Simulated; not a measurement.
# ScB2O8K3, r2SCAN: a self-consistent calculation at fixed positions

Program: an electronic-structure code (development build), plane waves with its own PAW datasets. The cell is a known structure type with other elements put in, at an estimated volume. It was generated, and needn't be a real material.

## Input

Lengths are in Å, energies in eV and positions fractional. Keys for the starting density, mixing and convergence are left out.

```yaml
crystal:
  lattice:
    - [5.715471, 0.0, 0.0]
    - [-2.857735, 4.949746, 0.0]
    - [0.0, 0.0, 7.411926]
  atoms:
    - { symbol: Sc, position: [0.0, 0.0, 0.5] }
    - { symbol: B, position: [0.6667, 0.3333, 0.74601] }
    - { symbol: B, position: [0.3333, 0.6667, 0.25399] }
    - { symbol: O, position: [0.6667, 0.3333, 0.965] }
    - { symbol: O, position: [0.3333, 0.6667, 0.035] }
    - { symbol: O, position: [0.3402, 0.17011, 0.6665] }
    - { symbol: O, position: [0.82989, 0.17009, 0.6665] }
    - { symbol: O, position: [0.82991, 0.6598, 0.6665] }
    - { symbol: O, position: [0.17011, 0.3402, 0.3335] }
    - { symbol: O, position: [0.17009, 0.82989, 0.3335] }
    - { symbol: O, position: [0.6598, 0.82991, 0.3335] }
    - { symbol: K, position: [0.6667, 0.3333, 0.31028] }
    - { symbol: K, position: [0.3333, 0.6667, 0.68972] }
    - { symbol: K, position: [0.0, 0.0, 0.0] }
kpoints:
  mp_grid: { grid: [4, 4, 3], shift: [0.0, 0.0, 0.0] }
magnetization:
  spin_polarized: false
scf:
  occupations: { method: fermi_dirac }
  lower_state_search: "off"
hamiltonian:
  pseudopotentials: { kind: paw }
  xc: r2scan
basis:
  ecutwfc: 500
```

## Result

- Free energy: -11631.3935 eV per cell, -830.8138 eV per atom (its zero depends on the PAW datasets)
- Energy extrapolated to zero smearing: -11631.1537 eV per cell
- Valence electrons: 92
- k-points at the start of the run: 17
- Spin: not polarised

Electrons near each atom are the smooth valence density's integral over a sphere (radii in Å: Sc 1.40, B 1.15, O 0.95, K 1.40). The spheres may overlap, only waves up to 11 Å⁻¹ are summed, and the values aren't ionic charges.

| Atom | Electrons |
|---|---|
| Sc 1 | 9.99 |
| B 2 | 2.98 |
| B 3 | 2.98 |
| O 4 | 5.47 |
| O 5 | 5.47 |
| O 6 | 5.57 |
| O 7 | 5.57 |
| O 8 | 5.57 |
| O 9 | 5.57 |
| O 10 | 5.57 |
| O 11 | 5.57 |
| K 12 | 7.87 |
| K 13 | 7.87 |
| K 14 | 7.80 |

Long-wave Fourier components of the smooth valence density, as its integral over the cell times exp(-iG·r), in electrons:

| h k l | d, Å | Re | Im |
|---|---|---|---|
| 0 0 1 | 7.412 | -13.9 | 0.00 |
| 1 0 0 | 4.950 | 5.68 | 0.00 |
| 0 1 0 | 4.950 | 5.68 | 0.00 |
| 1 -1 0 | 4.950 | 5.67 | 0.00 |
| 1 0 1 | 4.116 | -9.03 | 0.00 |
| 1 0 -1 | 4.116 | -3.53 | 0.00 |
| 0 1 1 | 4.116 | -3.53 | 0.00 |
| 0 1 -1 | 4.116 | -9.03 | 0.00 |
| 1 -1 1 | 4.116 | -3.53 | 0.00 |
| 1 -1 -1 | 4.116 | -9.03 | 0.00 |
| 0 0 2 | 3.706 | -4.27 | 0.00 |
| 1 0 2 | 2.967 | 7.79 | 0.00 |
| 1 0 -2 | 2.967 | 12.1 | 0.00 |
| 0 1 2 | 2.967 | 12.1 | 0.00 |

This state isn't known to be the ground state.
